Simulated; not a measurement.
# NaOCNF, r2SCAN: a self-consistent calculation at fixed positions

Program: an electronic-structure code (development build), plane waves with its own PAW datasets. The cell is a crystal's, with a point defect. It was generated, and needn't be a real material.

## Input

Lengths are in Å, energies in eV and positions fractional. Keys for the starting density, mixing and convergence are left out.

```yaml
crystal:
  lattice:
    - [1.220976, -3.601113, -0.038087]
    - [0.05968, 2.005092, -3.286591]
    - [4.8642, 3.751435, 0.024857]
  atoms:
    - { symbol: Na, position: [0.497533, 0.519276, 0.493136] }
    - { symbol: O, position: [0.905432, 0.063145, 0.760751] }
    - { symbol: C, position: [0.016739, 0.000109, 0.996643] }
    - { symbol: "N", position: [0.069541, 0.909373, 0.226879] }
    - { symbol: F, position: [0.372079, 0.756868, 0.965013] }
kpoints:
  mp_grid: { grid: [6, 5, 3], shift: [0.5, 0.0, 0.0] }
magnetization:
  spin_polarized: false
scf:
  occupations: { method: fermi_dirac, width: 0.0928 }
  lower_state_search: "off"
hamiltonian:
  pseudopotentials: { kind: paw }
  xc: r2scan
basis:
  ecutwfc: 500
```

## Result

- Free energy: -3500.0217 eV per cell, -700.0043 eV per atom (its zero depends on the PAW datasets)
- Energy extrapolated to zero smearing: -3499.9550 eV per cell
- Valence electrons: 31
- k-points at the start of the run: 45
- Spin: not polarised

Electrons near each atom are the smooth valence density's integral over a sphere (radii in Å: Na 1.40, O 0.95, C 1.06, N 1.02, F 0.96). The spheres may overlap, only waves up to 11 Å⁻¹ are summed, and the values aren't ionic charges.

| Atom | Electrons |
|---|---|
| Na 1 | 8.13 |
| O 2 | 5.75 |
| C 3 | 4.49 |
| N 4 | 4.96 |
| F 5 | 6.59 |

Long-wave Fourier components of the smooth valence density, as its integral over the cell times exp(-iG·r), in electrons:

| h k l | d, Å | Re | Im |
|---|---|---|---|
| 0 0 1 | 5.686 | 2.78 | 2.21 |
| 0 1 0 | 3.306 | 2.92 | 6.71 |
| 1 0 0 | 3.268 | -1.52 | -3.42 |
| 1 -1 -1 | 3.244 | -0.69 | 2.92 |
| 0 1 1 | 3.155 | 12.2 | 6.46 |
| 1 0 -1 | 3.118 | 8.85 | -4.15 |
| 1 -1 0 | 3.046 | 8.76 | 5.17 |
| 0 0 2 | 2.843 | 5.72 | 2.47 |
| 1 -1 -2 | 2.634 | 3.40 | 4.00 |
| 0 1 -1 | 2.632 | 6.64 | 2.69 |
| 1 0 1 | 2.615 | 2.41 | -3.47 |
| 0 1 2 | 2.416 | -11.4 | 4.50 |
| 1 0 -2 | 2.398 | -13.7 | -2.11 |
| 1 -1 1 | 2.342 | -13.4 | 1.51 |

This state isn't known to be the ground state.
